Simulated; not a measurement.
# Al2Tb3O8, PBE: a self-consistent calculation at fixed positions

Program: an electronic-structure code (development build), plane waves with its own PAW datasets. The cell is a crystal's, with a point defect. It was generated, and needn't be a real material.

## Input

Lengths are in Å, energies in eV and positions fractional. Keys for the starting density, mixing and convergence are left out.

```yaml
crystal:
  lattice:
    - [-0.106201, 4.491726, 4.582229]
    - [4.623099, -0.187175, 4.663204]
    - [4.421576, 4.371177, 0.014348]
  atoms:
    - { symbol: Al, position: [0.959508, 0.0004, 0.00196] }
    - { symbol: Al, position: [0.227071, 0.2587, 0.238481] }
    - { symbol: Tb, position: [0.620687, 0.605774, 0.635348] }
    - { symbol: Tb, position: [0.108249, 0.633375, 0.621115] }
    - { symbol: Tb, position: [0.65826, 0.119427, 0.597044] }
    - { symbol: O, position: [0.40383, 0.362033, 0.369296] }
    - { symbol: O, position: [0.374072, 0.895285, 0.86853] }
    - { symbol: O, position: [0.384737, 0.350156, 0.884475] }
    - { symbol: O, position: [0.872363, 0.38059, 0.869118] }
    - { symbol: O, position: [0.903222, 0.366608, 0.354343] }
    - { symbol: O, position: [0.855364, 0.854431, 0.898807] }
    - { symbol: O, position: [0.37007, 0.866165, 0.377004] }
    - { symbol: O, position: [0.859129, 0.88174, 0.385576] }
kpoints:
  mp_grid: { grid: [4, 4, 4], shift: [0.5, 0.0, 0.0] }
magnetization:
  spin_polarized: false
scf:
  occupations: { method: fermi_dirac }
  lower_state_search: "off"
hamiltonian:
  pseudopotentials: { kind: paw }
  xc: pbe
basis:
  ecutwfc: 420
```

## Result

- Free energy: -35443.5859 eV per cell, -2726.4297 eV per atom (its zero depends on the PAW datasets)
- Energy extrapolated to zero smearing: -35442.5117 eV per cell
- Valence electrons: 111
- k-points at the start of the run: 32
- Spin: not polarised

Electrons near each atom are the smooth valence density's integral over a sphere (radii in Å: Al 1.40, Tb 1.40, O 0.95). The spheres may overlap, only waves up to 11 Å⁻¹ are summed, and the values aren't ionic charges.

| Atom | Electrons |
|---|---|
| Al 1 | 2.38 |
| Al 2 | 2.98 |
| Tb 3 | 16.97 |
| Tb 4 | 17.00 |
| Tb 5 | 17.15 |
| O 6 | 5.57 |
| O 7 | 5.50 |
| O 8 | 5.72 |
| O 9 | 5.61 |
| O 10 | 5.72 |
| O 11 | 5.67 |
| O 12 | 5.56 |
| O 13 | 5.78 |

Long-wave Fourier components of the smooth valence density, as its integral over the cell times exp(-iG·r), in electrons:

| h k l | d, Å | Re | Im |
|---|---|---|---|
| 0 1 0 | 5.460 | -9.00 | 8.12 |
| 1 0 0 | 5.334 | -7.18 | 13.9 |
| 1 1 1 | 5.167 | -11.3 | -10.5 |
| 0 0 1 | 5.146 | -31.6 | 28.7 |
| 1 1 0 | 4.614 | 1.27 | 14.6 |
| 0 1 1 | 4.567 | -3.58 | -14.9 |
| 1 0 1 | 4.517 | -2.93 | -14.6 |
| 1 -1 0 | 3.325 | -11.0 | -1.15 |
| 1 2 1 | 3.279 | -11.1 | -4.23 |
| 0 1 -1 | 3.250 | 12.9 | 2.18 |
| 1 0 -1 | 3.214 | 12.0 | -3.09 |
| 2 1 1 | 3.206 | -11.0 | -3.41 |
| 1 1 2 | 3.108 | 12.3 | 5.15 |
| 0 2 1 | 2.826 | 21.6 | 26.9 |

This state isn't known to be the ground state.
